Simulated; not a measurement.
# Cd2Ca2O8, PBE: a self-consistent calculation at fixed positions

Program: an electronic-structure code (development build), plane waves with its own PAW datasets. The cell is a known structure type with other elements put in, then strained and with its atoms displaced. It was generated, and needn't be a real material.

## Input

Lengths are in Å, energies in eV and positions fractional. Keys for the starting density, mixing and convergence are left out.

```yaml
crystal:
  lattice:
    - [-0.027457, 5.483284, -0.041442]
    - [5.335711, -0.027457, 0.050456]
    - [2.59951, 2.772773, -5.845568]
  atoms:
    - { symbol: Cd, position: [0.362106, 0.125052, 0.748337] }
    - { symbol: Cd, position: [0.61063, 0.871375, 0.246895] }
    - { symbol: Ca, position: [0.883405, 0.634941, 0.756645] }
    - { symbol: Ca, position: [0.140737, 0.413196, 0.251324] }
    - { symbol: O, position: [0.911977, 0.271789, 0.942576] }
    - { symbol: O, position: [0.764142, 0.139071, 0.429411] }
    - { symbol: O, position: [0.649769, 0.845981, 0.910204] }
    - { symbol: O, position: [0.31649, 0.426676, 0.431914] }
    - { symbol: O, position: [0.080703, 0.764202, 0.05262] }
    - { symbol: O, position: [0.251244, 0.87433, 0.570847] }
    - { symbol: O, position: [0.379555, 0.192375, 0.085216] }
    - { symbol: O, position: [0.687272, 0.554954, 0.577845] }
kpoints:
  mp_grid: { grid: [4, 4, 3], shift: [0.0, 0.5, 0.5] }
magnetization:
  spin_polarized: false
scf:
  occupations: { method: fermi_dirac }
  lower_state_search: "off"
hamiltonian:
  pseudopotentials: { kind: paw }
  xc: pbe
basis:
  ecutwfc: 420
```

## Result

- Free energy: -24664.4466 eV per cell, -2055.3706 eV per atom (its zero depends on the PAW datasets)
- Energy extrapolated to zero smearing: -24664.0445 eV per cell
- Valence electrons: 108
- k-points at the start of the run: 24
- Spin: not polarised

Electrons near each atom are the smooth valence density's integral over a sphere (radii in Å: Cd 1.40, Ca 1.40, O 0.95). The spheres may overlap, only waves up to 11 Å⁻¹ are summed, and the values aren't ionic charges.

| Atom | Electrons |
|---|---|
| Cd 1 | 18.55 |
| Cd 2 | 18.52 |
| Ca 3 | 9.43 |
| Ca 4 | 9.40 |
| O 5 | 5.41 |
| O 6 | 5.34 |
| O 7 | 5.43 |
| O 8 | 5.48 |
| O 9 | 5.44 |
| O 10 | 5.43 |
| O 11 | 5.38 |
| O 12 | 5.37 |

Long-wave Fourier components of the smooth valence density, as its integral over the cell times exp(-iG·r), in electrons:

| h k l | d, Å | Re | Im |
|---|---|---|---|
| 0 0 1 | 5.849 | 0.37 | 0.62 |
| 1 0 1 | 4.993 | 12.8 | 4.41 |
| 1 0 0 | 4.936 | -14.8 | -1.96 |
| 0 1 0 | 4.888 | 13.8 | 0.60 |
| 0 1 1 | 4.820 | 13.8 | 2.77 |
| 1 -1 0 | 3.843 | -2.20 | -1.13 |
| 1 1 1 | 3.805 | 1.50 | 0.88 |
| 1 -1 1 | 3.248 | 36.8 | 2.18 |
| 1 0 2 | 3.200 | 3.18 | 4.03 |
| 1 1 0 | 3.193 | -36.6 | 0.85 |
| 1 1 2 | 3.185 | 38.1 | 0.23 |
| 1 -1 -1 | 3.177 | -39.9 | -2.64 |
| 0 1 -1 | 3.176 | -1.32 | -0.59 |
| 1 0 -1 | 3.155 | -0.61 | -1.22 |

This state isn't known to be the ground state.
